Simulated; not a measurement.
# Mo4Se8Cr, PBE: a self-consistent calculation at fixed positions

Program: an electronic-structure code (development build), plane waves with its own PAW datasets. The cell is a known structure type with other elements put in, at an estimated volume. It was generated, and needn't be a real material.

## Input

Lengths are in Å, energies in eV and positions fractional. Keys for the starting density, mixing and convergence are left out.

```yaml
crystal:
  lattice:
    - [0.0, 5.020509, 5.020509]
    - [5.020509, 0.0, 5.020509]
    - [5.020509, 5.020509, 0.0]
  atoms:
    - { symbol: Mo, position: [0.39925, 0.39925, 0.39925] }
    - { symbol: Mo, position: [0.80225, 0.39925, 0.39925] }
    - { symbol: Mo, position: [0.39925, 0.39925, 0.80225] }
    - { symbol: Mo, position: [0.39925, 0.80225, 0.39925] }
    - { symbol: Se, position: [0.63624, 0.63624, 0.63624] }
    - { symbol: Se, position: [0.09128, 0.63624, 0.63624] }
    - { symbol: Se, position: [0.63624, 0.63624, 0.09128] }
    - { symbol: Se, position: [0.63624, 0.09128, 0.63624] }
    - { symbol: Se, position: [0.13655, 0.13655, 0.13655] }
    - { symbol: Se, position: [0.59035, 0.13655, 0.13655] }
    - { symbol: Se, position: [0.13655, 0.13655, 0.59035] }
    - { symbol: Se, position: [0.13655, 0.59035, 0.13655] }
    - { symbol: Cr, position: [0.0, 0.0, 0.0] }
kpoints:
  mp_grid: { grid: [3, 3, 3], shift: [0.0, 0.0, 0.0] }
magnetization:
  spin_polarized: false
scf:
  occupations: { method: fermi_dirac, width: 0.0151 }
  lower_state_search: "off"
hamiltonian:
  pseudopotentials: { kind: paw }
  xc: pbe
basis:
  ecutwfc: 420
```

## Result

- Free energy: -66959.3582 eV per cell, -5150.7199 eV per atom (its zero depends on the PAW datasets)
- Energy extrapolated to zero smearing: -66959.3416 eV per cell
- Valence electrons: 198
- k-points at the start of the run: 4
- Spin: not polarised

Electrons near each atom are the smooth valence density's integral over a sphere (radii in Å: Mo 1.40, Se 1.40, Cr 1.40). The spheres may overlap, only waves up to 11 Å⁻¹ are summed, and the values aren't ionic charges.

| Atom | Electrons |
|---|---|
| Mo 1 | 12.93 |
| Mo 2 | 12.93 |
| Mo 3 | 12.93 |
| Mo 4 | 12.93 |
| Se 5 | 15.35 |
| Se 6 | 15.35 |
| Se 7 | 15.35 |
| Se 8 | 15.35 |
| Se 9 | 15.19 |
| Se 10 | 15.19 |
| Se 11 | 15.19 |
| Se 12 | 15.19 |
| Cr 13 | 13.41 |

Long-wave Fourier components of the smooth valence density, as its integral over the cell times exp(-iG·r), in electrons:

| h k l | d, Å | Re | Im |
|---|---|---|---|
| 0 0 1 | 5.797 | -12.5 | -9.77 |
| 0 1 0 | 5.797 | -12.5 | -9.77 |
| 1 0 0 | 5.797 | -12.5 | -9.77 |
| 1 1 1 | 5.797 | -12.5 | 9.77 |
| 0 1 1 | 5.021 | 9.64 | 0.00 |
| 1 0 1 | 5.021 | 9.64 | 0.00 |
| 1 1 0 | 5.021 | 9.64 | 0.00 |
| 0 1 -1 | 3.550 | 15.5 | 0.00 |
| 1 0 -1 | 3.550 | 15.5 | 0.00 |
| 1 1 2 | 3.550 | 15.5 | 0.00 |
| 1 2 1 | 3.550 | 15.5 | 0.00 |
| 1 -1 0 | 3.550 | 15.5 | 0.00 |
| 2 1 1 | 3.550 | 15.5 | 0.00 |
| 0 1 2 | 3.027 | 15.9 | -10.3 |

This state isn't known to be the ground state.
